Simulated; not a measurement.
# Ho2Br2O4H4, a composed functional: a self-consistent calculation at fixed positions

Program: an electronic-structure code (development build), plane waves with its own PAW datasets. The cell is a known structure type with other elements put in, at an estimated volume. It was generated, and needn't be a real material.

## Input

Lengths are in Å, energies in eV and positions fractional. Keys for the starting density, mixing and convergence are left out.

```yaml
crystal:
  lattice:
    - [6.344928, 0.0, 0.0]
    - [0.0, 3.699081, 0.0]
    - [-1.981026, 0.0, 6.459085]
  atoms:
    - { symbol: Ho, position: [0.28667, 0.25, 0.11399] }
    - { symbol: Ho, position: [0.71333, 0.75, 0.88601] }
    - { symbol: Br, position: [0.233, 0.75, 0.4283] }
    - { symbol: Br, position: [0.767, 0.25, 0.5717] }
    - { symbol: O, position: [0.1046, 0.75, 0.9101] }
    - { symbol: O, position: [0.8954, 0.25, 0.0899] }
    - { symbol: H, position: [0.1276, 0.75, 0.7698] }
    - { symbol: H, position: [0.8724, 0.25, 0.2302] }
    - { symbol: O, position: [0.5498, 0.75, 0.163] }
    - { symbol: O, position: [0.4502, 0.25, 0.837] }
    - { symbol: H, position: [0.6611, 0.75, 0.303] }
    - { symbol: H, position: [0.3389, 0.25, 0.697] }
kpoints:
  mp_grid: { grid: [3, 5, 3], shift: [0.0, 0.5, 0.5] }
magnetization:
  spin_polarized: false
scf:
  occupations: { method: fermi_dirac, width: 0.0195 }
  lower_state_search: "off"
hamiltonian:
  pseudopotentials: { kind: paw }
  xc: { exchange: slater, correlation: pbe }
basis:
  ecutwfc: 420
```

## Result

- Free energy: -29609.3339 eV per cell, -2467.4445 eV per atom (its zero depends on the PAW datasets)
- Energy extrapolated to zero smearing: -29609.2600 eV per cell
- Valence electrons: 84
- k-points at the start of the run: 15
- Spin: not polarised

Electrons near each atom are the smooth valence density's integral over a sphere (radii in Å: Ho 1.40, Br 1.40, O 0.95, H 0.66). The spheres may overlap, only waves up to 11 Å⁻¹ are summed, and the values aren't ionic charges.

| Atom | Electrons |
|---|---|
| Ho 1 | 18.85 |
| Ho 2 | 18.85 |
| Br 3 | 6.04 |
| Br 4 | 6.04 |
| O 5 | 5.74 |
| O 6 | 5.74 |
| H 7 | 0.95 |
| H 8 | 0.95 |
| O 9 | 5.74 |
| O 10 | 5.74 |
| H 11 | 0.95 |
| H 12 | 0.95 |

Long-wave Fourier components of the smooth valence density, as its integral over the cell times exp(-iG·r), in electrons:

| h k l | d, Å | Re | Im |
|---|---|---|---|
| 0 0 1 | 6.459 | 32.8 | 0.00 |
| 1 0 0 | 6.066 | -8.69 | 0.00 |
| 1 0 -1 | 5.258 | 13.5 | 0.00 |
| 1 0 1 | 3.889 | -19.8 | 0.00 |
| 1 0 -2 | 3.277 | 21.4 | 0.00 |
| 0 0 2 | 3.229 | 5.75 | 0.00 |
| 0 1 1 | 3.210 | -12.7 | 0.00 |
| 0 1 -1 | 3.210 | 12.7 | 0.00 |
| 1 1 0 | 3.158 | -18.3 | 0.00 |
| 1 -1 0 | 3.158 | 18.3 | 0.00 |
| 2 0 -1 | 3.120 | -15.2 | 0.00 |
| 2 0 0 | 3.033 | -20.8 | 0.00 |
| 1 1 -1 | 3.025 | -13.5 | 0.00 |
| 1 -1 -1 | 3.025 | 13.5 | 0.00 |

This state isn't known to be the ground state.
